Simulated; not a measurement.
# ZrRb2Cl6, r2SCAN: a self-consistent calculation at fixed positions

Program: an electronic-structure code (development build), plane waves with its own PAW datasets. The cell is a known structure type with other elements put in, at an estimated volume, with no exact symmetry. It was generated, and needn't be a real material.

## Input

Lengths are in Å, energies in eV and positions fractional. Keys for the starting density, mixing and convergence are left out.

```yaml
crystal:
  lattice:
    - [-0.00330783, 5.20622481, 5.18988345]
    - [5.16762271, 0.00947948, 5.17709614]
    - [5.16812322, 5.193937, 0.00897998]
  atoms:
    - { symbol: Zr, position: [0.011358, 0.013339, 0.998336] }
    - { symbol: Rb, position: [0.270421, 0.244524, 0.243503] }
    - { symbol: Rb, position: [0.746991, 0.752325, 0.775696] }
    - { symbol: Cl, position: [0.746045, 0.242942, 0.248847] }
    - { symbol: Cl, position: [0.249066, 0.766102, 0.255618] }
    - { symbol: Cl, position: [0.268532, 0.720459, 0.813] }
    - { symbol: Cl, position: [0.781841, 0.216407, 0.758271] }
    - { symbol: Cl, position: [0.251712, 0.254137, 0.750717] }
    - { symbol: Cl, position: [0.770737, 0.762466, 0.224971] }
kpoints:
  mp_grid: { grid: [3, 3, 3], shift: [0.0, 0.5, 0.0] }
magnetization:
  spin_polarized: false
scf:
  occupations: { method: gaussian, width: 0.0331 }
  lower_state_search: "off"
hamiltonian:
  pseudopotentials: { kind: paw }
  xc: r2scan
basis:
  ecutwfc: 500
```

## Result

- Free energy: -17272.4626 eV per cell, -1919.1625 eV per atom (its zero depends on the PAW datasets)
- Energy extrapolated to zero smearing: -17272.4626 eV per cell
- Valence electrons: 72
- k-points at the start of the run: 14
- Spin: not polarised

Electrons near each atom are the smooth valence density's integral over a sphere (radii in Å: Zr 1.40, Rb 1.40, Cl 1.28). The spheres may overlap, only waves up to 11 Å⁻¹ are summed, and the values aren't ionic charges.

| Atom | Electrons |
|---|---|
| Zr 1 | 9.83 |
| Rb 2 | 7.44 |
| Rb 3 | 7.43 |
| Cl 4 | 6.24 |
| Cl 5 | 6.23 |
| Cl 6 | 6.25 |
| Cl 7 | 6.25 |
| Cl 8 | 6.24 |
| Cl 9 | 6.24 |

Long-wave Fourier components of the smooth valence density, as the integral over the cell of the density times exp(-iG·r), in electrons:

| h k l | d, Å | Re | Im |
|---|---|---|---|
| 1 0 0 | 5.994 | 9.48 | -0.76 |
| 1 1 1 | 5.989 | 10.5 | -1.50 |
| 0 0 1 | 5.975 | 14.3 | -0.45 |
| 0 1 0 | 5.974 | 11.1 | -0.68 |
| 1 0 1 | 5.195 | 6.51 | 0.03 |
| 1 1 0 | 5.179 | 6.98 | 0.90 |
| 0 1 1 | 5.170 | 7.07 | 1.29 |
| 2 1 1 | 3.676 | 7.85 | -1.94 |
| 1 -1 0 | 3.666 | 8.88 | 2.00 |
| 1 1 2 | 3.663 | 9.26 | 1.38 |
| 0 1 -1 | 3.660 | 7.85 | 2.94 |
| 1 0 -1 | 3.660 | 8.49 | -1.00 |
| 1 2 1 | 3.657 | 8.03 | -1.89 |
| 2 0 1 | 3.135 | 2.65 | 0.25 |

This state isn't known to be the ground state.
